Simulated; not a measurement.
# Tl6Tb2, r2SCAN: a self-consistent calculation at fixed positions

Program: an electronic-structure code (development build), plane waves with its own PAW datasets. The cell is strained, with displaced atoms. It was generated, and needn't be a real material.

## Input

Lengths are in Å, energies in eV and positions fractional. Keys for the starting density, mixing and convergence are left out.

```yaml
crystal:
  lattice:
    - [9.491487, 0.007227, -0.011445]
    - [0.003613, 4.747491, 0.001467]
    - [-0.005723, 0.001467, 4.742082]
  atoms:
    - { symbol: Tl, position: [0.982788, 0.526577, 0.515546] }
    - { symbol: Tl, position: [0.502678, 0.499284, 0.526276] }
    - { symbol: Tl, position: [0.238865, 0.96943, 0.457548] }
    - { symbol: Tl, position: [0.777669, 0.980824, 0.531125] }
    - { symbol: Tl, position: [0.255812, 0.531498, 0.003581] }
    - { symbol: Tl, position: [0.737523, 0.451419, 0.039887] }
    - { symbol: Tb, position: [0.011748, 0.975955, 0.999573] }
    - { symbol: Tb, position: [0.505391, 0.975631, 0.011404] }
kpoints:
  mp_grid: { grid: [2, 4, 4], shift: [0.0, 0.5, 0.5] }
magnetization:
  spin_polarized: false
scf:
  occupations: { method: fermi_dirac }
  lower_state_search: standard
hamiltonian:
  pseudopotentials: { kind: paw }
  xc: r2scan
basis:
  ecutwfc: 500
```

## Result

- Free energy: -88656.1286 eV per cell, -11082.0161 eV per atom (its zero depends on the PAW datasets)
- Energy extrapolated to zero smearing: -88655.9333 eV per cell
- Valence electrons: 116
- k-points at the start of the run: 16
- Spin: not polarised

Electrons near each atom are the smooth valence density's integral over a sphere (radii in Å: Tl 1.40, Tb 1.40). The spheres may overlap, only waves up to 11 Å⁻¹ are summed, and the values aren't ionic charges.

| Atom | Electrons |
|---|---|
| Tl 1 | 11.39 |
| Tl 2 | 11.35 |
| Tl 3 | 11.37 |
| Tl 4 | 11.37 |
| Tl 5 | 11.37 |
| Tl 6 | 11.35 |
| Tb 7 | 16.81 |
| Tb 8 | 16.77 |

Long-wave Fourier components of the smooth valence density, as the integral over the cell of the density times exp(-iG·r), in electrons:

| h k l | d, Å | Re | Im |
|---|---|---|---|
| 1 0 0 | 9.492 | 1.44 | 0.61 |
| 0 1 0 | 4.747 | 10.6 | 8.20 |
| 2 0 0 | 4.746 | 10.8 | -0.32 |
| 0 0 1 | 4.742 | 10.7 | -1.79 |
| 1 1 0 | 4.249 | 8.60 | 0.56 |
| 1 0 -1 | 4.246 | -1.02 | -2.84 |
| 1 -1 0 | 4.243 | -1.77 | -3.46 |
| 1 0 1 | 4.238 | -5.45 | -1.28 |
| 2 1 0 | 3.359 | 8.92 | 1.59 |
| 2 0 -1 | 3.358 | 10.3 | -10.1 |
| 0 1 1 | 3.356 | 9.90 | -1.88 |
| 0 1 -1 | 3.354 | 10.5 | 0.87 |
| 2 -1 0 | 3.354 | 9.83 | -5.33 |
| 2 0 1 | 3.350 | 7.70 | -2.40 |

This state isn't known to be the ground state. Spin polarisation was switched off, and a magnetic state may lie much lower.
